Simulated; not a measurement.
# PtF6Zn, PBE: a self-consistent calculation at fixed positions

Program: an electronic-structure code (development build), plane waves with its own PAW datasets. The cell is strained, with displaced atoms. It was generated, and needn't be a real material. It carries a charge of -2 e.

## Input

Lengths are in Å, energies in eV and positions fractional. Keys for the starting density, mixing and convergence are left out.

```yaml
crystal:
  lattice:
    - [2.571265, 4.415753, -0.062921]
    - [-2.46325, 4.353391, 0.138591]
    - [-0.22241, -2.882635, 4.854596]
  atoms:
    - { symbol: Pt, position: [0.991354, 0.005743, 0.997199] }
    - { symbol: F, position: [0.235155, 0.642843, 0.75128] }
    - { symbol: F, position: [0.892686, 0.239307, 0.759148] }
    - { symbol: F, position: [0.650847, 0.863415, 0.746053] }
    - { symbol: F, position: [0.7581, 0.357774, 0.253626] }
    - { symbol: F, position: [0.11374, 0.785637, 0.253798] }
    - { symbol: F, position: [0.363486, 0.126336, 0.237831] }
    - { symbol: Zn, position: [0.501059, 0.504881, 0.495028] }
kpoints:
  mp_grid: { grid: [4, 4, 4], shift: [0.0, 0.5, 0.0] }
magnetization:
  spin_polarized: false
scf:
  occupations: { method: fermi_dirac, width: 0.0225 }
  lower_state_search: "off"
hamiltonian:
  pseudopotentials: { kind: paw }
  xc: pbe
total_charge: -2
basis:
  ecutwfc: 420
```

## Result

- Free energy: -20674.7909 eV per cell, -2584.3489 eV per atom (its zero depends on the PAW datasets)
- Energy extrapolated to zero smearing: -20674.7891 eV per cell
- Valence electrons: 74
- k-points at the start of the run: 32
- Spin: not polarised

Electrons near each atom are the smooth valence density's integral over a sphere (radii in Å: Pt 1.40, F 0.96, Zn 1.40). The spheres may overlap, only waves up to 11 Å⁻¹ are summed, and the values aren't ionic charges.

| Atom | Electrons |
|---|---|
| Pt 1 | 18.16 |
| F 2 | 6.77 |
| F 3 | 6.86 |
| F 4 | 6.83 |
| F 5 | 6.79 |
| F 6 | 6.87 |
| F 7 | 6.79 |
| Zn 8 | 11.75 |

Long-wave Fourier components of the smooth valence density, as the integral over the cell of the density times exp(-iG·r), in electrons:

| h k l | d, Å | Re | Im |
|---|---|---|---|
| 0 0 1 | 4.868 | 4.82 | -0.04 |
| 0 1 0 | 4.222 | 6.28 | -0.06 |
| 1 1 -1 | 4.177 | 4.89 | 1.37 |
| 1 0 0 | 4.151 | 6.52 | 0.95 |
| 1 0 -1 | 3.876 | 27.4 | -1.06 |
| 1 1 0 | 3.789 | 27.9 | -0.67 |
| 0 1 -1 | 3.594 | 28.2 | -0.82 |
| 0 1 1 | 2.897 | 13.2 | -1.96 |
| 1 1 -2 | 2.780 | 12.7 | -2.42 |
| 1 0 1 | 2.732 | 13.5 | 1.33 |
| 2 1 -1 | 2.554 | 1.74 | 0.45 |
| 1 -1 0 | 2.511 | 4.85 | 0.39 |
| 1 0 -2 | 2.504 | -0.02 | -0.71 |
| 1 2 -1 | 2.498 | 3.08 | 0.31 |

This state isn't known to be the ground state.
